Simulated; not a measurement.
# IrMn3N, a composed functional: a self-consistent calculation at fixed positions

Program: an electronic-structure code (development build), plane waves with its own PAW datasets. The cell is strained, with displaced atoms. It was generated, and needn't be a real material.

## Input

Lengths are in Å, energies in eV and positions fractional. Keys for the starting density, mixing and convergence are left out.

```yaml
crystal:
  lattice:
    - [3.805896, -0.004886, -0.001128]
    - [-0.004886, 3.804308, 0.002445]
    - [-0.001128, 0.002445, 3.813584]
  atoms:
    - { symbol: Ir, position: [0.010968, 0.993695, 0.008928], spin: 1.0 }
    - { symbol: Mn, position: [0.978473, 0.487695, 0.503229], spin: 4.5 }
    - { symbol: Mn, position: [0.485725, 0.99673, 0.500212], spin: 4.5 }
    - { symbol: Mn, position: [0.476807, 0.514404, 0.001643], spin: 4.5 }
    - { symbol: "N", position: [0.496769, 0.498267, 0.495523] }
kpoints:
  mp_grid: { grid: [3, 3, 3], shift: [0, 0, 0] }
magnetization:
  spin_polarized: true
scf:
  occupations: { method: fermi_dirac, width: 0.0136 }
hamiltonian:
  pseudopotentials: { kind: paw }
  xc: { preset: r2scan0, exx: 0.118 }
basis:
  ecutwfc: 500
```

## Result

The hybrid ran on the mesh above. Its free energy and density were then corrected to a 5×5×5 mesh, by adding the change that an r2SCAN run showed between the two meshes.

- Free energy: -24042.8734 eV per cell, -4808.5747 eV per atom (its zero depends on the PAW datasets)
- Valence electrons: 67
- k-points at the start of the run: 14
- Spin: collinear
- Total spin moment of the cell: about 3.2 μB

Electrons near each atom are the smooth valence density's integral over a sphere (radii in Å: Ir 1.40, Mn 1.40, N 1.02). The spheres may overlap, only waves up to 11 Å⁻¹ are summed, and the values aren't ionic charges. The spin moments are the program's own, from other spheres that don't overlap.

| Atom | Electrons | Spin moment, μB |
|---|---|---|
| Ir 1 | 16.23 | 0.05 |
| Mn 2 | 15.26 | -2.95 |
| Mn 3 | 15.26 | 3.06 |
| Mn 4 | 15.27 | 3.04 |
| N 5 | 5.43 | 0.00 |

Long-wave Fourier components of the smooth valence density, as its integral over the cell times exp(-iG·r), in electrons:

| h k l | d, Å | Re | Im |
|---|---|---|---|
| 0 0 1 | 3.814 | -3.47 | -0.67 |
| 1 0 0 | 3.806 | -3.46 | -2.10 |
| 0 1 0 | 3.804 | -3.39 | 0.84 |
| 0 1 1 | 2.695 | 2.35 | 1.33 |
| 1 0 -1 | 2.695 | 2.50 | -2.30 |
| 1 -1 0 | 2.694 | 2.02 | 0.08 |
| 1 0 1 | 2.693 | 2.34 | -2.55 |
| 0 1 -1 | 2.692 | 2.24 | 2.31 |
| 1 1 0 | 2.687 | 2.54 | -2.76 |
| 1 -1 -1 | 2.202 | 28.5 | 2.93 |
| 1 -1 1 | 2.199 | 28.4 | 1.53 |
| 1 1 1 | 2.197 | 28.5 | 2.12 |
| 1 1 -1 | 2.196 | 28.4 | 3.52 |
| 0 0 2 | 1.907 | 28.5 | -0.92 |

This state isn't known to be the ground state.
